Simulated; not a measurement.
# Bi4FeS6Se, r2SCAN: a self-consistent calculation at fixed positions

Program: an electronic-structure code (development build), plane waves with its own PAW datasets. The cell is a crystal's, with a point defect. It was generated, and needn't be a real material.

## Input

Lengths are in Å, energies in eV and positions fractional. Keys for the starting density, mixing and convergence are left out.

```yaml
crystal:
  lattice:
    - [0.018031, 3.901421, -0.007818]
    - [6.32875, -1.921716, 0.043242]
    - [2.84541, 0.035902, -11.309678]
  atoms:
    - { symbol: Bi, position: [0.166388, 0.245275, 0.058908] }
    - { symbol: Bi, position: [0.915737, 0.779458, 0.925014] }
    - { symbol: Bi, position: [0.312401, 0.641373, 0.335011] }
    - { symbol: Bi, position: [0.699945, 0.337784, 0.640959] }
    - { symbol: Fe, position: [0.045282, 0.012788, 0.515232] }
    - { symbol: S, position: [0.964154, 0.938596, 0.285417] }
    - { symbol: S, position: [0.940019, 0.03366, 0.682063] }
    - { symbol: S, position: [0.29434, 0.58079, 0.836456] }
    - { symbol: S, position: [0.722211, 0.490669, 0.141128] }
    - { symbol: Se, position: [0.478879, 0.734932, 0.535153] }
    - { symbol: S, position: [0.649074, 0.250446, 0.448068] }
    - { symbol: S, position: [0.534181, 0.021555, 0.989269] }
kpoints:
  mp_grid: { grid: [5, 3, 2], shift: [0.5, 0.5, 0.0] }
magnetization:
  spin_polarized: false
scf:
  occupations: { method: fermi_dirac }
  lower_state_search: "off"
hamiltonian:
  pseudopotentials: { kind: paw }
  xc: r2scan
basis:
  ecutwfc: 500
```

## Result

- Free energy: -65044.4170 eV per cell, -5420.3681 eV per atom (its zero depends on the PAW datasets)
- Energy extrapolated to zero smearing: -65044.3970 eV per cell
- Valence electrons: 128
- k-points at the start of the run: 16
- Spin: not polarised

Electrons near each atom are the smooth valence density's integral over a sphere (radii in Å: Bi 1.40, Fe 1.40, S 1.32, Se 1.40). The spheres may overlap, only waves up to 11 Å⁻¹ are summed, and the values aren't ionic charges.

| Atom | Electrons |
|---|---|
| Bi 1 | 12.70 |
| Bi 2 | 12.74 |
| Bi 3 | 12.71 |
| Bi 4 | 12.81 |
| Fe 5 | 15.86 |
| S 6 | 5.27 |
| S 7 | 5.63 |
| S 8 | 5.29 |
| S 9 | 5.29 |
| Se 10 | 15.15 |
| S 11 | 5.40 |
| S 12 | 5.45 |

Long-wave Fourier components of the smooth valence density, as its integral over the cell times exp(-iG·r), in electrons:

| h k l | d, Å | Re | Im |
|---|---|---|---|
| 0 0 1 | 11.327 | -17.7 | 3.62 |
| 0 1 0 | 6.156 | 6.47 | 9.40 |
| 0 1 1 | 6.046 | -3.83 | -2.59 |
| 0 0 2 | 5.663 | 32.5 | -6.92 |
| 0 1 -1 | 4.938 | -8.18 | -10.3 |
| 0 1 2 | 4.772 | -9.58 | 0.13 |
| 0 0 3 | 3.776 | 2.25 | 14.4 |
| 0 1 -2 | 3.747 | 41.1 | 2.89 |
| 1 0 0 | 3.728 | 5.91 | -2.55 |
| 1 -1 0 | 3.711 | 15.5 | 7.72 |
| 0 1 3 | 3.626 | -31.0 | -5.15 |
| 1 0 1 | 3.623 | -2.16 | -0.60 |
| 1 -1 -1 | 3.599 | -2.11 | -8.94 |
| 1 0 -1 | 3.463 | 22.4 | -2.40 |

This state isn't known to be the ground state.
